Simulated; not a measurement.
# Sb2Au2Ba2, r2SCAN: a self-consistent calculation at fixed positions

Program: an electronic-structure code (development build), plane waves with its own PAW datasets. The cell is a known structure type with other elements put in, at an estimated volume. It was generated, and needn't be a real material.

## Input

Lengths are in Å, energies in eV and positions fractional. Keys for the starting density, mixing and convergence are left out.

```yaml
crystal:
  lattice:
    - [2.40433, 4.164422, 0.0]
    - [-2.40433, 4.164422, 0.0]
    - [0.0, 0.0, 9.094726]
  atoms:
    - { symbol: Sb, position: [0.3333, 0.3334, 0.75] }
    - { symbol: Sb, position: [0.6666, 0.6667, 0.25] }
    - { symbol: Au, position: [0.0, 0.0, 0.0] }
    - { symbol: Au, position: [0.0, 0.0, 0.5] }
    - { symbol: Ba, position: [0.3333, 0.3334, 0.25] }
    - { symbol: Ba, position: [0.6666, 0.6667, 0.75] }
kpoints:
  mp_grid: { grid: [4, 4, 2], shift: [0.0, 0.0, 0.5] }
magnetization:
  spin_polarized: false
scf:
  occupations: { method: fermi_dirac }
  lower_state_search: "off"
hamiltonian:
  pseudopotentials: { kind: paw }
  xc: r2scan
basis:
  ecutwfc: 500
```

## Result

- Free energy: -51251.3145 eV per cell, -8541.8857 eV per atom (its zero depends on the PAW datasets)
- Energy extrapolated to zero smearing: -51251.2570 eV per cell
- Valence electrons: 88
- k-points at the start of the run: 7
- Spin: not polarised

Electrons near each atom are the smooth valence density's integral over a sphere (radii in Å: Sb 1.40, Au 1.40, Ba 1.40). The spheres may overlap, only waves up to 11 Å⁻¹ are summed, and the values aren't ionic charges.

| Atom | Electrons |
|---|---|
| Sb 1 | 13.30 |
| Sb 2 | 13.30 |
| Au 3 | 17.71 |
| Au 4 | 17.71 |
| Ba 5 | 7.63 |
| Ba 6 | 7.63 |

Long-wave Fourier components of the smooth valence density, as its integral over the cell times exp(-iG·r), in electrons:

| h k l | d, Å | Re | Im |
|---|---|---|---|
| 0 0 2 | 4.547 | -4.71 | 0.00 |
| 1 1 0 | 4.164 | 12.9 | 0.00 |
| 0 1 0 | 4.164 | 12.9 | 0.01 |
| 1 0 0 | 4.164 | 12.9 | -0.01 |
| 1 1 1 | 3.786 | -9.86 | 0.00 |
| 1 1 -1 | 3.786 | 9.86 | 0.00 |
| 0 1 1 | 3.786 | 9.86 | 0.00 |
| 0 1 -1 | 3.786 | -9.86 | 0.00 |
| 1 0 1 | 3.786 | 9.86 | 0.00 |
| 1 0 -1 | 3.786 | -9.86 | 0.00 |
| 1 1 2 | 3.071 | 36.6 | 0.00 |
| 1 1 -2 | 3.071 | 36.6 | 0.00 |
| 0 1 2 | 3.071 | 36.6 | 0.00 |
| 0 1 -2 | 3.071 | 36.6 | 0.00 |

This state isn't known to be the ground state.
